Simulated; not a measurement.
# BrH2, BLYP: a self-consistent calculation at fixed positions

Program: an electronic-structure code (development build), plane waves with its own PAW datasets. The system is an isolated atom, molecule or cluster in a periodic box.

## Input

Lengths are in Å, energies in eV and positions fractional. Keys for the starting density, mixing and convergence are left out.

```yaml
crystal:
  lattice:
    - [11.683571, 0.0, 0.0]
    - [0.0, 10.166402, 0.0]
    - [0.0, 0.0, 9.068633]
  atoms:
    - { symbol: Br, position: [0.498236961, 0.498927464, 0.49395438] }
    - { symbol: H, position: [0.383400858, 0.559382862, 0.494030466] }
    - { symbol: H, position: [0.616599142, 0.440617138, 0.50604562] }
kpoints:
  mp_grid: { grid: [1, 1, 1], shift: [0.0, 0.0, 0.0] }
magnetization:
  spin_polarized: false
scf:
  occupations: { method: fermi_dirac, width: 0.0219 }
  lower_state_search: "off"
hamiltonian:
  pseudopotentials: { kind: paw }
  xc: blyp
total_charge: 1
basis:
  ecutwfc: 420
```

## Result

- Free energy: -2816.6788 eV per cell, -938.8929 eV per atom (its zero depends on the PAW datasets)
- Energy extrapolated to zero smearing: -2816.6788 eV per cell
- Valence electrons: 8
- k-points at the start of the run: 1
- Spin: not polarised

Electrons near each atom are the smooth valence density's integral over a sphere (radii in Å: Br 1.40, H 0.66). The spheres may overlap, only waves up to 11 Å⁻¹ are summed, and the values aren't ionic charges.

| Atom | Electrons |
|---|---|
| Br 1 | 6.21 |
| H 2 | 0.51 |
| H 3 | 0.48 |

Long-wave Fourier components of the smooth valence density, as its integral over the cell times exp(-iG·r), in electrons:

| h k l | d, Å | Re | Im |
|---|---|---|---|
| 1 0 0 | 11.684 | -7.35 | -0.08 |
| 0 1 0 | 10.166 | -7.38 | -0.04 |
| 0 0 1 | 9.069 | -7.30 | -0.24 |
| 1 1 0 | 7.669 | 7.00 | 0.11 |
| 1 -1 0 | 7.669 | 6.58 | 0.03 |
| 1 0 1 | 7.164 | 6.67 | 0.30 |
| 1 0 -1 | 7.164 | 6.72 | -0.15 |
| 0 1 1 | 6.767 | 6.75 | 0.26 |
| 0 1 -1 | 6.767 | 6.73 | -0.18 |
| 1 1 1 | 5.856 | -6.37 | -0.31 |
| 1 1 -1 | 5.856 | -6.40 | 0.11 |
| 1 -1 1 | 5.856 | -5.96 | -0.25 |
| 1 -1 -1 | 5.856 | -6.02 | 0.18 |
| 2 0 0 | 5.842 | 5.70 | 0.13 |

This state isn't known to be the ground state.
